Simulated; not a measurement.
# NBiC3, r2SCAN: a self-consistent calculation at fixed positions

Program: an electronic-structure code (development build), plane waves with its own PAW datasets. The cell is a known structure type with other elements put in, at an estimated volume. It was generated, and needn't be a real material.

## Input

Lengths are in Å, energies in eV and positions fractional. Keys for the starting density, mixing and convergence are left out.

```yaml
crystal:
  lattice:
    - [3.924876, 0.0, 0.0]
    - [0.0, 3.924876, 0.0]
    - [0.0, 0.0, 3.924876]
  atoms:
    - { symbol: "N", position: [0.5, 0.5, 0.5] }
    - { symbol: Bi, position: [0.0, 0.0, 0.0] }
    - { symbol: C, position: [0.0, 0.5, 0.5] }
    - { symbol: C, position: [0.5, 0.0, 0.5] }
    - { symbol: C, position: [0.5, 0.5, 0.0] }
kpoints:
  mp_grid: { grid: [5, 5, 5], shift: [0.0, 0.0, 0.0] }
magnetization:
  spin_polarized: false
scf:
  occupations: { method: fermi_dirac, width: 0.0972 }
  lower_state_search: "off"
hamiltonian:
  pseudopotentials: { kind: paw }
  xc: r2scan
basis:
  ecutwfc: 500
```

## Result

- Free energy: -13533.4795 eV per cell, -2706.6959 eV per atom (its zero depends on the PAW datasets)
- Energy extrapolated to zero smearing: -13533.4110 eV per cell
- Valence electrons: 32
- k-points at the start of the run: 10
- Spin: not polarised

Electrons near each atom are the smooth valence density's integral over a sphere (radii in Å: N 1.02, Bi 1.40, C 1.06). The spheres may overlap, only waves up to 11 Å⁻¹ are summed, and the values aren't ionic charges.

| Atom | Electrons |
|---|---|
| N 1 | 4.58 |
| Bi 2 | 12.63 |
| C 3 | 3.23 |
| C 4 | 3.23 |
| C 5 | 3.23 |

Long-wave Fourier components of the smooth valence density, as its integral over the cell times exp(-iG·r), in electrons:

| h k l | d, Å | Re | Im |
|---|---|---|---|
| 0 0 1 | 3.925 | 3.21 | 0.00 |
| 0 1 0 | 3.925 | 3.21 | 0.00 |
| 1 0 0 | 3.925 | 3.21 | 0.00 |
| 0 1 1 | 2.775 | 8.20 | 0.00 |
| 0 1 -1 | 2.775 | 8.20 | 0.00 |
| 1 0 1 | 2.775 | 8.20 | 0.00 |
| 1 0 -1 | 2.775 | 8.20 | 0.00 |
| 1 1 0 | 2.775 | 8.20 | 0.00 |
| 1 -1 0 | 2.775 | 8.20 | 0.00 |
| 1 1 1 | 2.266 | 7.30 | 0.00 |
| 1 1 -1 | 2.266 | 7.30 | 0.00 |
| 1 -1 1 | 2.266 | 7.30 | 0.00 |
| 1 -1 -1 | 2.266 | 7.30 | 0.00 |
| 0 0 2 | 1.962 | 9.18 | 0.00 |

This state isn't known to be the ground state.
